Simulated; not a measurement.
# Ga3Mg3La3, PBE: a self-consistent calculation at fixed positions

Program: an electronic-structure code (development build), plane waves with its own PAW datasets. The cell is strained, with displaced atoms. It was generated, and needn't be a real material.

## Input

Lengths are in Å, energies in eV and positions fractional. Keys for the starting density, mixing and convergence are left out.

```yaml
crystal:
  lattice:
    - [7.305045, -0.025088, -0.008726]
    - [-3.67425, 6.309887, 0.009082]
    - [-0.005275, 0.003295, 4.433274]
  atoms:
    - { symbol: Ga, position: [0.331793, 0.648171, 0.502175] }
    - { symbol: Ga, position: [0.661134, 0.314442, 0.530682] }
    - { symbol: Ga, position: [0.007633, 0.002195, 0.980898] }
    - { symbol: Mg, position: [0.231719, 0.006208, 0.513081] }
    - { symbol: Mg, position: [0.76083, 0.742485, 0.508673] }
    - { symbol: Mg, position: [0.02644, 0.264518, 0.488772] }
    - { symbol: La, position: [0.554299, 0.004797, 0.02723] }
    - { symbol: La, position: [0.44215, 0.436468, 0.012223] }
    - { symbol: La, position: [0.97092, 0.570064, 0.986418] }
kpoints:
  mp_grid: { grid: [3, 3, 4], shift: [0.0, 0.0, 0.0] }
magnetization:
  spin_polarized: false
scf:
  occupations: { method: fermi_dirac }
  lower_state_search: "off"
hamiltonian:
  pseudopotentials: { kind: paw }
  xc: pbe
basis:
  ecutwfc: 420
```

## Result

- Free energy: -35873.8385 eV per cell, -3985.9821 eV per atom (its zero depends on the PAW datasets)
- Energy extrapolated to zero smearing: -35873.7643 eV per cell
- Valence electrons: 102
- k-points at the start of the run: 19
- Spin: not polarised

Electrons near each atom are the smooth valence density's integral over a sphere (radii in Å: Ga 1.40, Mg 1.40, La 1.40). The spheres may overlap, only waves up to 11 Å⁻¹ are summed, and the values aren't ionic charges.

| Atom | Electrons |
|---|---|
| Ga 1 | 12.18 |
| Ga 2 | 12.27 |
| Ga 3 | 12.11 |
| Mg 4 | 9.10 |
| Mg 5 | 9.06 |
| Mg 6 | 9.07 |
| La 7 | 8.29 |
| La 8 | 8.34 |
| La 9 | 8.34 |

Long-wave Fourier components of the smooth valence density, as its integral over the cell times exp(-iG·r), in electrons:

| h k l | d, Å | Re | Im |
|---|---|---|---|
| 1 -1 0 | 6.338 | 4.76 | -2.94 |
| 1 0 0 | 6.300 | 2.64 | -0.95 |
| 0 1 0 | 6.297 | 0.77 | -1.82 |
| 0 0 1 | 4.433 | -15.7 | 3.03 |
| 2 -1 0 | 3.652 | 21.6 | 1.87 |
| 1 -2 0 | 3.651 | 15.0 | -11.4 |
| 1 -1 -1 | 3.638 | 3.05 | -2.91 |
| 1 1 0 | 3.629 | 14.7 | -5.80 |
| 1 -1 1 | 3.628 | 9.58 | -1.69 |
| 1 0 -1 | 3.628 | 7.79 | 0.59 |
| 0 1 1 | 3.628 | 9.18 | 1.25 |
| 1 0 1 | 3.623 | 5.21 | 3.34 |
| 0 1 -1 | 3.623 | 8.43 | 1.08 |
| 2 -2 0 | 3.169 | 1.95 | -0.26 |

This state isn't known to be the ground state.
